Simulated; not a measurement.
# Ru4Hf3, PBE: a self-consistent calculation at fixed positions

Program: an electronic-structure code (development build), plane waves with its own PAW datasets. The cell is a crystal's, with a point defect. It was generated, and needn't be a real material.

## Input

Lengths are in Å, energies in eV and positions fractional. Keys for the starting density, mixing and convergence are left out.

```yaml
crystal:
  lattice:
    - [6.231735, 3.170431, -0.032551]
    - [0.035429, 6.270003, -0.006112]
    - [-0.014747, -0.003056, 3.125182]
  atoms:
    - { symbol: Ru, position: [0.250107, 0.128027, 0.523161] }
    - { symbol: Ru, position: [0.230919, 0.625204, 0.502598] }
    - { symbol: Ru, position: [0.755846, 0.381468, 0.494118] }
    - { symbol: Ru, position: [0.743039, 0.86031, 0.500558] }
    - { symbol: Hf, position: [0.99884, 0.995336, 0.043865] }
    - { symbol: Hf, position: [0.016023, 0.477853, 0.012339] }
    - { symbol: Hf, position: [0.520598, 0.246393, 0.035555] }
kpoints:
  mp_grid: { grid: [3, 3, 6], shift: [0.0, 0.0, 0.0] }
magnetization:
  spin_polarized: false
scf:
  occupations: { method: fermi_dirac }
  lower_state_search: "off"
hamiltonian:
  pseudopotentials: { kind: paw }
  xc: pbe
basis:
  ecutwfc: 420
```

## Result

- Free energy: -70679.7205 eV per cell, -10097.1029 eV per atom (its zero depends on the PAW datasets)
- Energy extrapolated to zero smearing: -70679.6374 eV per cell
- Valence electrons: 142
- k-points at the start of the run: 28
- Spin: not polarised

Electrons near each atom are the smooth valence density's integral over a sphere (radii in Å: Ru 1.40, Hf 1.40). The spheres may overlap, only waves up to 11 Å⁻¹ are summed, and the values aren't ionic charges.

| Atom | Electrons |
|---|---|
| Ru 1 | 15.34 |
| Ru 2 | 15.38 |
| Ru 3 | 15.36 |
| Ru 4 | 15.25 |
| Hf 5 | 24.40 |
| Hf 6 | 24.57 |
| Hf 7 | 24.33 |

Long-wave Fourier components of the smooth valence density, as its integral over the cell times exp(-iG·r), in electrons:

| h k l | d, Å | Re | Im |
|---|---|---|---|
| 1 0 0 | 6.213 | 25.0 | 0.90 |
| 1 1 0 | 5.623 | -1.00 | 21.7 |
| 0 1 0 | 5.572 | -0.77 | -24.1 |
| 2 1 0 | 3.474 | -0.38 | -16.2 |
| 1 -1 0 | 3.438 | -2.71 | -15.6 |
| 1 2 0 | 3.135 | 13.6 | 1.00 |
| 0 0 1 | 3.125 | 12.5 | -8.99 |
| 2 0 0 | 3.107 | 12.9 | -10.4 |
| 2 2 0 | 2.812 | 16.0 | 6.15 |
| 1 0 -1 | 2.803 | 13.1 | 2.58 |
| 0 2 0 | 2.786 | 14.4 | 4.59 |
| 1 0 1 | 2.781 | 17.3 | -1.72 |
| 1 1 -1 | 2.739 | -0.99 | 20.8 |
| 0 1 1 | 2.729 | -2.12 | -20.5 |

This state isn't known to be the ground state.
